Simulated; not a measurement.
# Hg2In4S8, r2SCAN: a self-consistent calculation at fixed positions

Program: an electronic-structure code (development build), plane waves with its own PAW datasets. The cell matches entry 9012324 of the Crystallography Open Database, at 1.008 times its volume per atom.

## Input

Lengths are in Å, energies in eV and positions fractional. Keys for the starting density, mixing and convergence are left out.

```yaml
crystal:
  lattice:
    - [0.0, 5.419892, 5.419892]
    - [5.419892, 0.0, 5.419892]
    - [5.419892, 5.419892, 0.0]
  atoms:
    - { symbol: Hg, position: [0.0, 0.0, 0.0] }
    - { symbol: Hg, position: [0.25, 0.25, 0.25] }
    - { symbol: In, position: [0.625, 0.625, 0.625] }
    - { symbol: In, position: [0.125, 0.625, 0.625] }
    - { symbol: In, position: [0.625, 0.625, 0.125] }
    - { symbol: In, position: [0.625, 0.125, 0.625] }
    - { symbol: S, position: [0.388, 0.388, 0.388] }
    - { symbol: S, position: [0.414, 0.862, 0.862] }
    - { symbol: S, position: [0.388, 0.388, 0.836] }
    - { symbol: S, position: [0.862, 0.414, 0.862] }
    - { symbol: S, position: [0.836, 0.388, 0.388] }
    - { symbol: S, position: [0.862, 0.862, 0.862] }
    - { symbol: S, position: [0.388, 0.836, 0.388] }
    - { symbol: S, position: [0.862, 0.862, 0.414] }
kpoints:
  mp_grid: { grid: [3, 3, 3], shift: [0.0, 0.0, 0.0] }
magnetization:
  spin_polarized: false
scf:
  occupations: { method: fermi_dirac }
  lower_state_search: "off"
hamiltonian:
  pseudopotentials: { kind: paw }
  xc: r2scan
basis:
  ecutwfc: 500
```

## Result

- Free energy: -57358.1235 eV per cell, -4097.0088 eV per atom (its zero depends on the PAW datasets)
- Energy extrapolated to zero smearing: -57358.1226 eV per cell
- Valence electrons: 140
- k-points at the start of the run: 4
- Spin: not polarised

Electrons near each atom are the smooth valence density's integral over a sphere (radii in Å: Hg 1.40, In 1.40, S 1.32). The spheres may overlap, only waves up to 11 Å⁻¹ are summed, and the values aren't ionic charges.

| Atom | Electrons |
|---|---|
| Hg 1 | 18.52 |
| Hg 2 | 18.52 |
| In 3 | 11.46 |
| In 4 | 11.46 |
| In 5 | 11.46 |
| In 6 | 11.46 |
| S 7 | 5.41 |
| S 8 | 5.41 |
| S 9 | 5.41 |
| S 10 | 5.41 |
| S 11 | 5.41 |
| S 12 | 5.41 |
| S 13 | 5.41 |
| S 14 | 5.41 |

Long-wave Fourier components of the smooth valence density, as its integral over the cell times exp(-iG·r), in electrons:

| h k l | d, Å | Re | Im |
|---|---|---|---|
| 0 0 1 | 6.258 | -1.48 | 1.48 |
| 0 1 0 | 6.258 | -1.48 | 1.48 |
| 1 0 0 | 6.258 | -1.48 | 1.48 |
| 1 1 1 | 6.258 | -1.48 | -1.48 |
| 0 1 -1 | 3.832 | 30.2 | 0.00 |
| 1 0 -1 | 3.832 | 30.2 | 0.00 |
| 1 1 2 | 3.832 | 30.2 | 0.00 |
| 1 2 1 | 3.832 | 30.2 | 0.00 |
| 1 -1 0 | 3.832 | 30.2 | 0.00 |
| 2 1 1 | 3.832 | 30.2 | 0.00 |
| 1 1 -1 | 3.268 | 24.0 | -24.0 |
| 1 2 0 | 3.268 | 24.0 | 24.0 |
| 2 1 0 | 3.268 | 24.0 | 24.0 |
| 2 2 1 | 3.268 | 24.0 | -24.0 |

This state isn't known to be the ground state.
